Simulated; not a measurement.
# CaDyC2N4, PBE: a self-consistent calculation at fixed positions

Program: an electronic-structure code (development build), plane waves with its own PAW datasets. The cell is a crystal's, with a point defect. It was generated, and needn't be a real material.

## Input

Lengths are in Å, energies in eV and positions fractional. Keys for the starting density, mixing and convergence are left out.

```yaml
crystal:
  lattice:
    - [-2.382773, -5.014274, -3.256869]
    - [0.066359, 1.97655, -3.184615]
    - [5.079743, 0.144291, -0.013217]
  atoms:
    - { symbol: Ca, position: [0.01469, 0.01417, 0.014433] }
    - { symbol: Dy, position: [0.488485, 0.513828, 0.483373] }
    - { symbol: C, position: [0.01877, 0.490481, 0.501605] }
    - { symbol: C, position: [0.530812, 0.063567, 0.039984] }
    - { symbol: "N", position: [0.142501, 0.495052, 0.257758] }
    - { symbol: "N", position: [0.62704, 0.013701, 0.745709] }
    - { symbol: "N", position: [0.384983, 0.983383, 0.253135] }
    - { symbol: "N", position: [0.884845, 0.453135, 0.768232] }
kpoints:
  mp_grid: { grid: [3, 5, 4], shift: [0.5, 0.0, 0.5] }
magnetization:
  spin_polarized: false
scf:
  occupations: { method: fermi_dirac }
  lower_state_search: "off"
hamiltonian:
  pseudopotentials: { kind: paw }
  xc: pbe
basis:
  ecutwfc: 420
```

## Result

- Free energy: -14445.0962 eV per cell, -1805.6370 eV per atom (its zero depends on the PAW datasets)
- Energy extrapolated to zero smearing: -14444.7941 eV per cell
- Valence electrons: 58
- k-points at the start of the run: 30
- Spin: not polarised

Electrons near each atom are the smooth valence density's integral over a sphere (radii in Å: Ca 1.40, Dy 1.40, C 1.06, N 1.02). The spheres may overlap, only waves up to 11 Å⁻¹ are summed, and the values aren't ionic charges.

| Atom | Electrons |
|---|---|
| Ca 1 | 9.13 |
| Dy 2 | 18.45 |
| C 3 | 3.24 |
| C 4 | 3.28 |
| N 5 | 4.77 |
| N 6 | 4.62 |
| N 7 | 4.82 |
| N 8 | 4.59 |

Long-wave Fourier components of the smooth valence density, as its integral over the cell times exp(-iG·r), in electrons:

| h k l | d, Å | Re | Im |
|---|---|---|---|
| 1 0 0 | 5.922 | -9.26 | -2.02 |
| 0 0 1 | 4.673 | -8.40 | -3.14 |
| 1 0 -1 | 4.662 | 29.9 | -0.67 |
| 0 1 0 | 3.745 | -7.86 | -1.74 |
| 1 1 0 | 3.207 | 6.12 | 0.02 |
| 1 -1 0 | 3.125 | 3.62 | 3.54 |
| 1 0 1 | 3.122 | 4.84 | 3.50 |
| 2 0 -1 | 3.112 | -7.10 | -1.05 |
| 0 1 1 | 2.986 | 23.1 | -1.94 |
| 2 0 0 | 2.961 | 21.9 | -0.50 |
| 1 -1 -1 | 2.950 | -6.71 | -1.04 |
| 1 1 -1 | 2.891 | -6.89 | 0.60 |
| 0 1 -1 | 2.863 | 19.7 | -2.77 |
| 1 0 -2 | 2.539 | -5.84 | 0.84 |

This state isn't known to be the ground state.
